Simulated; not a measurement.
# HgSnCu2S4, r2SCAN: a self-consistent calculation at fixed positions

Program: an electronic-structure code (development build), plane waves with its own PAW datasets. The cell is disordered. It was generated, and needn't be a real material.

## Input

Lengths are in Å, energies in eV and positions fractional. Keys for the starting density, mixing and convergence are left out.

```yaml
crystal:
  lattice:
    - [6.402626, 0.463722, -0.804398]
    - [0.532378, 5.964202, 0.121472]
    - [-0.375786, 0.384952, 4.543711]
  atoms:
    - { symbol: Hg, position: [0.147221, 0.328536, 0.043079] }
    - { symbol: Sn, position: [0.46551, 0.274241, 0.646083] }
    - { symbol: Cu, position: [0.036918, 0.875371, 0.938903] }
    - { symbol: Cu, position: [0.708183, 0.969439, 0.297068] }
    - { symbol: S, position: [0.637014, 0.449421, 0.174541] }
    - { symbol: S, position: [0.762205, 0.573376, 0.695957] }
    - { symbol: S, position: [0.092557, 0.606372, 0.48456] }
    - { symbol: S, position: [0.442289, 0.821107, 0.82629] }
kpoints:
  mp_grid: { grid: [3, 3, 4], shift: [0.5, 0.5, 0.0] }
magnetization:
  spin_polarized: false
scf:
  occupations: { method: methfessel_paxton, width: 0.0616 }
  lower_state_search: "off"
hamiltonian:
  pseudopotentials: { kind: paw }
  xc: r2scan
basis:
  ecutwfc: 500
```

## Result

- Free energy: -36747.4282 eV per cell, -4593.4285 eV per atom (its zero depends on the PAW datasets)
- Energy extrapolated to zero smearing: -36747.4281 eV per cell
- Valence electrons: 96
- k-points at the start of the run: 19
- Spin: not polarised

Electrons near each atom are the smooth valence density's integral over a sphere (radii in Å: Hg 1.40, Sn 1.40, Cu 1.40, S 1.32). The spheres may overlap, only waves up to 11 Å⁻¹ are summed, and the values aren't ionic charges.

| Atom | Electrons |
|---|---|
| Hg 1 | 18.57 |
| Sn 2 | 12.08 |
| Cu 3 | 17.99 |
| Cu 4 | 18.01 |
| S 5 | 5.14 |
| S 6 | 5.16 |
| S 7 | 5.17 |
| S 8 | 5.10 |

Long-wave Fourier components of the smooth valence density, as its integral over the cell times exp(-iG·r), in electrons:

| h k l | d, Å | Re | Im |
|---|---|---|---|
| 1 0 0 | 6.237 | 8.26 | 0.41 |
| 0 1 0 | 5.863 | 9.08 | -3.30 |
| 1 1 0 | 4.718 | -10.0 | 26.1 |
| 0 0 1 | 4.445 | 17.8 | -2.26 |
| 1 0 -1 | 4.061 | 9.73 | -15.7 |
| 1 -1 0 | 3.932 | 13.5 | 2.30 |
| 0 1 1 | 3.791 | 0.77 | -7.29 |
| 1 -1 -1 | 3.344 | -13.9 | -2.10 |
| 0 1 -1 | 3.336 | 4.77 | 9.48 |
| 1 1 -1 | 3.334 | -2.66 | -18.4 |
| 1 0 1 | 3.296 | 36.9 | -15.9 |
| 1 1 1 | 3.145 | 10.2 | 2.91 |
| 2 0 0 | 3.118 | 4.52 | -25.9 |
| 2 1 0 | 2.986 | -2.28 | 1.81 |

This state isn't known to be the ground state.
